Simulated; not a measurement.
# Zn4Ge2O10, a composed functional: a self-consistent calculation at fixed positions

Program: an electronic-structure code (development build), plane waves with its own PAW datasets. The cell is a known structure type with other elements put in, at an estimated volume. It was generated, and needn't be a real material.

## Input

Lengths are in Å, energies in eV and positions fractional. Keys for the starting density, mixing and convergence are left out.

```yaml
crystal:
  lattice:
    - [0.0, 0.0, 5.149245]
    - [4.191228, -5.432782, 2.574623]
    - [4.191228, 5.432782, -2.574623]
  atoms:
    - { symbol: Zn, position: [0.88, 0.36644, 0.04784] }
    - { symbol: Zn, position: [0.1986, 0.63356, 0.95216] }
    - { symbol: Zn, position: [0.88, 0.95216, 0.63356] }
    - { symbol: Zn, position: [0.1986, 0.04784, 0.36644] }
    - { symbol: Ge, position: [0.3859, 0.145, 0.855] }
    - { symbol: Ge, position: [0.6759, 0.855, 0.145] }
    - { symbol: O, position: [0.1972, 0.3681, 0.9553] }
    - { symbol: O, position: [0.61, 0.6319, 0.0447] }
    - { symbol: O, position: [0.1972, 0.0447, 0.6319] }
    - { symbol: O, position: [0.61, 0.9553, 0.3681] }
    - { symbol: O, position: [0.6832, 0.163, 0.837] }
    - { symbol: O, position: [0.0092, 0.837, 0.163] }
    - { symbol: O, position: [0.0, 0.3141, 0.3141] }
    - { symbol: O, position: [0.0, 0.6859, 0.6859] }
    - { symbol: O, position: [0.44, 0.0, 0.0] }
    - { symbol: O, position: [0.528, 0.5, 0.5] }
kpoints:
  mp_grid: { grid: [4, 3, 3], shift: [0.0, 0.0, 0.0] }
magnetization:
  spin_polarized: false
scf:
  occupations: { method: fermi_dirac }
  lower_state_search: "off"
hamiltonian:
  pseudopotentials: { kind: paw }
  xc: { exchange: r2scan, correlation: pbe }
total_charge: 1
basis:
  ecutwfc: 500
```

## Result

- Free energy: -27581.6084 eV per cell, -1723.8505 eV per atom (its zero depends on the PAW datasets)
- Energy extrapolated to zero smearing: -27581.3368 eV per cell
- Valence electrons: 135
- k-points at the start of the run: 14
- Spin: not polarised

Electrons near each atom are the smooth valence density's integral over a sphere (radii in Å: Zn 1.40, Ge 1.40, O 0.95). The spheres may overlap, only waves up to 11 Å⁻¹ are summed, and the values aren't ionic charges.

| Atom | Electrons |
|---|---|
| Zn 1 | 11.59 |
| Zn 2 | 11.59 |
| Zn 3 | 11.59 |
| Zn 4 | 11.59 |
| Ge 5 | 16.55 |
| Ge 6 | 16.55 |
| O 7 | 5.89 |
| O 8 | 5.89 |
| O 9 | 5.89 |
| O 10 | 5.89 |
| O 11 | 5.88 |
| O 12 | 5.88 |
| O 13 | 5.39 |
| O 14 | 5.39 |
| O 15 | 6.07 |
| O 16 | 5.01 |

Long-wave Fourier components of the smooth valence density, as its integral over the cell times exp(-iG·r), in electrons:

| h k l | d, Å | Re | Im |
|---|---|---|---|
| 0 0 1 | 6.637 | 26.3 | 0.00 |
| 0 1 0 | 6.637 | 26.3 | 0.00 |
| 0 1 -1 | 5.433 | -25.3 | 0.00 |
| 1 0 0 | 4.653 | 5.89 | -2.32 |
| 1 1 -1 | 4.653 | 5.89 | -2.32 |
| 1 0 -1 | 4.388 | -19.0 | 1.24 |
| 1 1 0 | 4.388 | -19.0 | 1.24 |
| 0 1 1 | 4.191 | -6.60 | 0.00 |
| 1 0 1 | 3.413 | 1.97 | -1.25 |
| 1 1 -2 | 3.413 | 1.97 | -1.25 |
| 1 2 -1 | 3.413 | 1.97 | -1.25 |
| 1 -1 0 | 3.413 | 1.97 | -1.25 |
| 0 1 -2 | 3.325 | -47.7 | 0.00 |
| 0 2 -1 | 3.325 | -47.7 | 0.00 |

This state isn't known to be the ground state.
